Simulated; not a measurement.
# V2Cu4Se8Cs2, r2SCAN: a self-consistent calculation at fixed positions

Program: an electronic-structure code (development build), plane waves with its own PAW datasets. The cell is a slab in vacuum. It was generated, and needn't be a real material.

## Input

Lengths are in Å, energies in eV and positions fractional. Keys for the starting density, mixing and convergence are left out.

```yaml
crystal:
  lattice:
    - [13.257687, 0.0, 0.0]
    - [1.575638, 5.484274, 0.0]
    - [0.0, 0.0, 17.311137]
  atoms:
    - { symbol: V, position: [0.622006, 0.94261, 0.124645] }
    - { symbol: V, position: [0.086802, 0.741615, 0.112717] }
    - { symbol: Cu, position: [0.639015, 0.419664, 0.122294] }
    - { symbol: Cu, position: [0.093392, 0.21068, 0.101225] }
    - { symbol: Cu, position: [0.646039, 0.955579, 0.284333] }
    - { symbol: Cu, position: [0.855983, 0.816078, 0.106862] }
    - { symbol: Se, position: [0.742748, 0.163884, 0.187888] }
    - { symbol: Se, position: [0.96713, 0.020661, 0.034617] }
    - { symbol: Se, position: [0.524037, 0.777503, 0.207989] }
    - { symbol: Se, position: [0.205863, 0.419574, 0.005161] }
    - { symbol: Se, position: [0.733037, 0.660393, 0.037456] }
    - { symbol: Se, position: [0.974421, 0.548286, 0.184273] }
    - { symbol: Se, position: [0.509136, 0.225109, 0.044791] }
    - { symbol: Se, position: [0.197958, 0.919521, 0.165487] }
    - { symbol: Cs, position: [0.956021, 0.060766, 0.315887] }
    - { symbol: Cs, position: [0.324327, 0.395358, 0.240385] }
kpoints:
  mp_grid: { grid: [2, 4, 1], shift: [0.5, 0.0, 0.0] }
magnetization:
  spin_polarized: false
scf:
  occupations: { method: fermi_dirac }
  lower_state_search: "off"
hamiltonian:
  pseudopotentials: { kind: paw }
  xc: r2scan
basis:
  ecutwfc: 500
```

## Result

- Free energy: -87562.2221 eV per cell, -5472.6389 eV per atom (its zero depends on the PAW datasets)
- Energy extrapolated to zero smearing: -87562.1691 eV per cell
- Valence electrons: 248
- k-points at the start of the run: 4
- Spin: not polarised

Electrons near each atom are the smooth valence density's integral over a sphere (radii in Å: V 1.40, Cu 1.40, Se 1.40, Cs 1.40). The spheres may overlap, only waves up to 11 Å⁻¹ are summed, and the values aren't ionic charges.

| Atom | Electrons |
|---|---|
| V 1 | 12.28 |
| V 2 | 12.27 |
| Cu 3 | 18.82 |
| Cu 4 | 18.67 |
| Cu 5 | 18.18 |
| Cu 6 | 18.65 |
| Se 7 | 15.37 |
| Se 8 | 15.04 |
| Se 9 | 15.11 |
| Se 10 | 14.74 |
| Se 11 | 15.04 |
| Se 12 | 15.16 |
| Se 13 | 14.93 |
| Se 14 | 15.37 |
| Cs 15 | 6.68 |
| Cs 16 | 6.69 |

Long-wave Fourier components of the smooth valence density, as its integral over the cell times exp(-iG·r), in electrons:

| h k l | d, Å | Re | Im |
|---|---|---|---|
| 0 0 1 | 17.311 | 142 | -158 |
| 1 0 0 | 12.742 | 16.2 | 40.7 |
| 1 0 1 | 10.262 | 54.8 | 11.4 |
| 1 0 -1 | 10.262 | -13.5 | 16.6 |
| 0 0 2 | 8.656 | -3.74 | -131 |
| 1 0 2 | 7.160 | 41.0 | -32.2 |
| 1 0 -2 | 7.160 | 0.14 | 5.97 |
| 2 0 0 | 6.371 | 5.26 | -63.0 |
| 2 0 1 | 5.979 | -41.4 | -41.4 |
| 2 0 -1 | 5.979 | 43.9 | -30.3 |
| 0 0 3 | 5.770 | -28.7 | -50.0 |
| 1 1 0 | 5.634 | -16.3 | 26.0 |
| 0 1 0 | 5.484 | 28.1 | 6.60 |
| 1 1 1 | 5.357 | 3.12 | 22.4 |

This state isn't known to be the ground state.
